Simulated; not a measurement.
# Br4F8Rb4, a composed functional: a self-consistent calculation at fixed positions

Program: an electronic-structure code (development build), plane waves with its own PAW datasets. The cell is a known structure type with other elements put in, at an estimated volume. It was generated, and needn't be a real material.

## Input

Lengths are in Å, energies in eV and positions fractional. Keys for the starting density, mixing and convergence are left out.

```yaml
crystal:
  lattice:
    - [6.393087, 0.0, 0.0]
    - [3.196544, -6.118941, 0.0]
    - [0.737716, 0.0, -8.587528]
  atoms:
    - { symbol: Br, position: [0.406, 0.618, 0.649] }
    - { symbol: Br, position: [0.976, 0.618, 0.851] }
    - { symbol: Br, position: [0.594, 0.382, 0.351] }
    - { symbol: Br, position: [0.024, 0.382, 0.149] }
    - { symbol: F, position: [0.682, 0.636, 0.75] }
    - { symbol: F, position: [0.318, 0.364, 0.25] }
    - { symbol: Rb, position: [0.6754, 0.179, 0.9287] }
    - { symbol: Rb, position: [0.1456, 0.179, 0.5713] }
    - { symbol: Rb, position: [0.3246, 0.821, 0.0713] }
    - { symbol: Rb, position: [0.8544, 0.821, 0.4287] }
    - { symbol: F, position: [0.116, 0.768, 0.75] }
    - { symbol: F, position: [0.884, 0.232, 0.25] }
    - { symbol: F, position: [0.581, 0.276, 0.584] }
    - { symbol: F, position: [0.143, 0.276, 0.916] }
    - { symbol: F, position: [0.419, 0.724, 0.416] }
    - { symbol: F, position: [0.857, 0.724, 0.084] }
kpoints:
  mp_grid: { grid: [3, 3, 2], shift: [0.0, 0.0, 0.5] }
magnetization:
  spin_polarized: false
scf:
  occupations: { method: fermi_dirac }
  lower_state_search: "off"
hamiltonian:
  pseudopotentials: { kind: paw }
  xc: { exchange: { rpw86: 0.57, rpbe: 0.43 }, correlation: lda }
basis:
  ecutwfc: 420
```

## Result

- Free energy: -31276.4696 eV per cell, -1954.7794 eV per atom (its zero depends on the PAW datasets)
- Energy extrapolated to zero smearing: -31276.2666 eV per cell
- Valence electrons: 120
- k-points at the start of the run: 6
- Spin: not polarised

Electrons near each atom are the smooth valence density's integral over a sphere (radii in Å: Br 1.40, F 0.96, Rb 1.40). The spheres may overlap, only waves up to 11 Å⁻¹ are summed, and the values aren't ionic charges.

| Atom | Electrons |
|---|---|
| Br 1 | 6.56 |
| Br 2 | 6.56 |
| Br 3 | 6.56 |
| Br 4 | 6.56 |
| F 5 | 6.68 |
| F 6 | 6.68 |
| Rb 7 | 7.44 |
| Rb 8 | 7.44 |
| Rb 9 | 7.44 |
| Rb 10 | 7.44 |
| F 11 | 6.86 |
| F 12 | 6.86 |
| F 13 | 6.74 |
| F 14 | 6.74 |
| F 15 | 6.74 |
| F 16 | 6.74 |

Long-wave Fourier components of the smooth valence density, as its integral over the cell times exp(-iG·r), in electrons:

| h k l | d, Å | Re | Im |
|---|---|---|---|
| 0 1 0 | 6.119 | -15.8 | 0.00 |
| 1 1 0 | 5.650 | 4.64 | 0.00 |
| 1 0 0 | 5.650 | 4.64 | 0.00 |
| 0 1 1 | 4.983 | -10.1 | 0.00 |
| 0 1 -1 | 4.983 | 10.1 | 0.00 |
| 1 0 1 | 4.894 | 16.7 | 0.00 |
| 1 1 1 | 4.894 | -16.7 | 0.00 |
| 1 0 -1 | 4.564 | 13.6 | 0.00 |
| 1 1 -1 | 4.564 | -13.6 | 0.00 |
| 0 0 2 | 4.294 | -3.35 | 0.00 |
| 1 0 2 | 3.551 | -9.36 | 0.00 |
| 1 1 2 | 3.551 | -9.36 | 0.00 |
| 0 1 2 | 3.515 | 13.3 | 0.00 |
| 0 1 -2 | 3.515 | 13.3 | 0.00 |

This state isn't known to be the ground state.
